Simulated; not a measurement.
# Sr4Cu6S4O4, a composed functional: a self-consistent calculation at fixed positions

Program: an electronic-structure code (development build), plane waves with its own PAW datasets. The cell is strained, with displaced atoms. It was generated, and needn't be a real material.

## Input

Lengths are in Å, energies in eV and positions fractional. Keys for the starting density, mixing and convergence are left out.

```yaml
crystal:
  lattice:
    - [-0.132236, 7.506442, 0.033491]
    - [3.840307, -0.066118, -0.135377]
    - [2.267783, -1.948581, -8.947635]
  atoms:
    - { symbol: Sr, position: [0.2152, 0.607605, 0.833671] }
    - { symbol: Sr, position: [0.709626, 0.569485, 0.832199] }
    - { symbol: Sr, position: [0.301444, 0.450842, 0.177123] }
    - { symbol: Sr, position: [0.84301, 0.375429, 0.198369] }
    - { symbol: Cu, position: [0.999276, 0.919534, 0.973579], spin: 1.0 }
    - { symbol: Cu, position: [0.510963, 0.023866, 0.007221], spin: 1.0 }
    - { symbol: S, position: [0.909881, 0.14319, 0.659158] }
    - { symbol: S, position: [0.374321, 0.20794, 0.632999] }
    - { symbol: S, position: [0.569166, 0.819183, 0.370307] }
    - { symbol: S, position: [0.112172, 0.875708, 0.365536] }
    - { symbol: Cu, position: [0.862459, 0.741302, 0.526322], spin: 1.0 }
    - { symbol: Cu, position: [0.377483, 0.723884, 0.508278], spin: 1.0 }
    - { symbol: Cu, position: [0.640932, 0.255558, 0.503127], spin: 1.0 }
    - { symbol: Cu, position: [0.129143, 0.208559, 0.498439], spin: 1.0 }
    - { symbol: O, position: [0.015292, 0.483048, 0.003559] }
    - { symbol: O, position: [0.504221, 0.484593, 0.989353] }
    - { symbol: O, position: [0.277683, 0.931781, 0.013746] }
    - { symbol: O, position: [0.750969, 0.855045, 0.013539] }
kpoints:
  mp_grid: { grid: [3, 5, 2], shift: [0.0, 0.0, 0.0] }
magnetization:
  spin_polarized: true
scf:
  occupations: { method: fermi_dirac }
hamiltonian:
  pseudopotentials: { kind: paw }
  xc: { exchange: r2scan, correlation: pbe }
basis:
  ecutwfc: 500
```

## Result

- Free energy: -59911.0565 eV per cell, -3328.3920 eV per atom (its zero depends on the PAW datasets)
- Energy extrapolated to zero smearing: -59911.0019 eV per cell
- Valence electrons: 202
- k-points at the start of the run: 16
- Spin: collinear

Electrons near each atom are the smooth valence density's integral over a sphere (radii in Å: Sr 1.40, Cu 1.40, S 1.32, O 0.95). The spheres may overlap, only waves up to 11 Å⁻¹ are summed, and the values aren't ionic charges. The spin moments are the program's own, from other spheres that don't overlap.

| Atom | Electrons | Spin moment, μB |
|---|---|---|
| Sr 1 | 8.29 | 0.00 |
| Sr 2 | 8.28 | 0.00 |
| Sr 3 | 8.39 | 0.00 |
| Sr 4 | 8.27 | 0.00 |
| Cu 5 | 19.82 | 0.33 |
| Cu 6 | 19.90 | -0.32 |
| S 7 | 5.69 | 0.00 |
| S 8 | 6.01 | 0.00 |
| S 9 | 5.75 | 0.00 |
| S 10 | 5.89 | 0.00 |
| Cu 11 | 18.94 | 0.00 |
| Cu 12 | 19.57 | 0.00 |
| Cu 13 | 19.06 | 0.00 |
| Cu 14 | 19.51 | 0.00 |
| O 15 | 5.96 | 0.07 |
| O 16 | 5.86 | -0.07 |
| O 17 | 5.90 | 0.00 |
| O 18 | 5.82 | 0.03 |

Long-wave Fourier components of the smooth valence density, as its integral over the cell times exp(-iG·r), in electrons:

| h k l | d, Å | Re | Im |
|---|---|---|---|
| 0 0 1 | 8.855 | -11.7 | 5.21 |
| 1 0 0 | 7.330 | 0.45 | -0.16 |
| 1 0 -1 | 6.353 | 3.02 | -3.96 |
| 1 0 1 | 5.133 | -2.77 | 2.76 |
| 0 0 2 | 4.427 | 99.8 | -2.33 |
| 1 0 -2 | 4.209 | -7.21 | -1.67 |
| 0 1 1 | 3.800 | 7.54 | 11.4 |
| 0 1 0 | 3.691 | 14.8 | 10.4 |
| 2 0 -1 | 3.675 | 27.0 | 0.35 |
| 2 0 0 | 3.665 | 12.6 | 2.82 |
| 1 0 2 | 3.475 | -2.32 | 4.11 |
| 1 -1 -1 | 3.467 | -12.7 | -14.3 |
| 1 1 0 | 3.332 | 3.60 | 4.14 |
| 0 1 2 | 3.322 | 20.4 | 12.4 |

This state isn't known to be the ground state.
